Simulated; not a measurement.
# S5PdTa2, r2SCAN: a self-consistent calculation at fixed positions

Program: an electronic-structure code (development build), plane waves with its own PAW datasets. The cell is a crystal's, with a point defect. It was generated, and needn't be a real material.

## Input

Lengths are in Å, energies in eV and positions fractional. Keys for the starting density, mixing and convergence are left out.

```yaml
crystal:
  lattice:
    - [0.000877, 3.17587, 0.004777]
    - [5.793319, -1.586356, 0.029774]
    - [-1.594607, 1.574395, -8.83743]
  atoms:
    - { symbol: S, position: [0.000353, 0.780539, 0.757231] }
    - { symbol: S, position: [0.996277, 0.208272, 0.228902] }
    - { symbol: Pd, position: [0.004629, 0.012118, 0.990328] }
    - { symbol: S, position: [0.184804, 0.317274, 0.88537] }
    - { symbol: Ta, position: [0.309592, 0.903267, 0.280299] }
    - { symbol: Ta, position: [0.692261, 0.072227, 0.709707] }
    - { symbol: S, position: [0.324644, 0.231889, 0.538159] }
    - { symbol: S, position: [0.671261, 0.780308, 0.465587] }
kpoints:
  mp_grid: { grid: [6, 3, 2], shift: [0.0, 0.5, 0.0] }
magnetization:
  spin_polarized: false
scf:
  occupations: { method: gaussian, width: 0.0155 }
  lower_state_search: "off"
hamiltonian:
  pseudopotentials: { kind: paw }
  xc: r2scan
basis:
  ecutwfc: 500
```

## Result

- Free energy: -31408.3564 eV per cell, -3926.0445 eV per atom (its zero depends on the PAW datasets)
- Energy extrapolated to zero smearing: -31408.3564 eV per cell
- Valence electrons: 74
- k-points at the start of the run: 20
- Spin: not polarised

Electrons near each atom are the smooth valence density's integral over a sphere (radii in Å: S 1.32, Pd 1.40, Ta 1.40). The spheres may overlap, only waves up to 11 Å⁻¹ are summed, and the values aren't ionic charges.

| Atom | Electrons |
|---|---|
| S 1 | 5.59 |
| S 2 | 5.52 |
| Pd 3 | 17.73 |
| S 4 | 5.61 |
| Ta 5 | 11.05 |
| Ta 6 | 11.42 |
| S 7 | 5.38 |
| S 8 | 5.47 |

Long-wave Fourier components of the smooth valence density, as its integral over the cell times exp(-iG·r), in electrons:

| h k l | d, Å | Re | Im |
|---|---|---|---|
| 0 0 1 | 8.831 | 6.21 | 4.67 |
| 0 1 0 | 5.696 | 35.2 | -4.20 |
| 0 1 -1 | 5.244 | 3.14 | -4.56 |
| 0 1 1 | 4.431 | 14.0 | -4.23 |
| 0 0 2 | 4.415 | -2.04 | 3.98 |
| 0 1 -2 | 3.847 | 4.33 | -1.68 |
| 0 1 2 | 3.216 | -3.36 | -2.95 |
| 1 0 0 | 3.041 | 11.0 | -2.55 |
| 1 -1 1 | 3.038 | 7.76 | 4.03 |
| 1 -1 0 | 2.991 | 8.75 | 3.44 |
| 1 0 1 | 2.988 | 7.28 | -0.90 |
| 0 0 3 | 2.944 | 12.6 | 4.74 |
| 0 2 -1 | 2.868 | 4.86 | -1.56 |
| 0 2 0 | 2.848 | 6.82 | 1.02 |

This state isn't known to be the ground state.
